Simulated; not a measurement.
# Sb, revPBE0: a self-consistent calculation at fixed positions

Program: an electronic-structure code (development build), plane waves with its own PAW datasets. The system is an isolated atom, molecule or cluster in a periodic box.

## Input

Lengths are in Å, energies in eV and positions fractional. Keys for the starting density, mixing and convergence are left out.

```yaml
crystal:
  lattice:
    - [9.150615, 0.0, 0.0]
    - [0.0, 9.150615, 0.0]
    - [0.0, 0.0, 9.150615]
  atoms:
    - { symbol: Sb, position: [0.5, 0.5, 0.5], spin: 3.0 }
kpoints:
  mp_grid: { grid: [1, 1, 1], shift: [0, 0, 0] }
magnetization:
  spin_polarized: true
scf:
  occupations: { method: gaussian, width: 0.0103 }
hamiltonian:
  pseudopotentials: { kind: paw }
  xc: revpbe0
basis:
  ecutwfc: 420
```

## Result

- Free energy: -6490.3653 eV per cell, -6490.3653 eV per atom (its zero depends on the PAW datasets)
- Valence electrons: 15
- k-points at the start of the run: 1
- Spin: collinear
- Total spin moment of the cell: about 3.0 μB

Electrons near each atom are the smooth valence density's integral over a sphere (radii in Å: Sb 1.40). The spheres may overlap, only waves up to 11 Å⁻¹ are summed, and the values aren't ionic charges. The spin moments are the program's own, from other spheres that don't overlap.

| Atom | Electrons | Spin moment, μB |
|---|---|---|
| Sb 1 | 12.82 | 3.00 |

Long-wave Fourier components of the smooth valence density, as its integral over the cell times exp(-iG·r), in electrons:

| h k l | d, Å | Re | Im |
|---|---|---|---|
| 0 0 1 | 9.151 | -14.0 | 0.00 |
| 0 1 0 | 9.151 | -14.0 | 0.00 |
| 1 0 0 | 9.151 | -14.0 | 0.00 |
| 0 1 1 | 6.471 | 13.0 | 0.00 |
| 0 1 -1 | 6.471 | 13.0 | 0.00 |
| 1 0 1 | 6.471 | 13.0 | 0.00 |
| 1 0 -1 | 6.471 | 13.0 | 0.00 |
| 1 1 0 | 6.471 | 13.0 | 0.00 |
| 1 -1 0 | 6.471 | 13.0 | 0.00 |
| 1 1 1 | 5.283 | -12.2 | 0.00 |
| 1 1 -1 | 5.283 | -12.2 | 0.00 |
| 1 -1 1 | 5.283 | -12.2 | 0.00 |
| 1 -1 -1 | 5.283 | -12.2 | 0.00 |
| 0 0 2 | 4.575 | 11.5 | 0.00 |

This state isn't known to be the ground state.
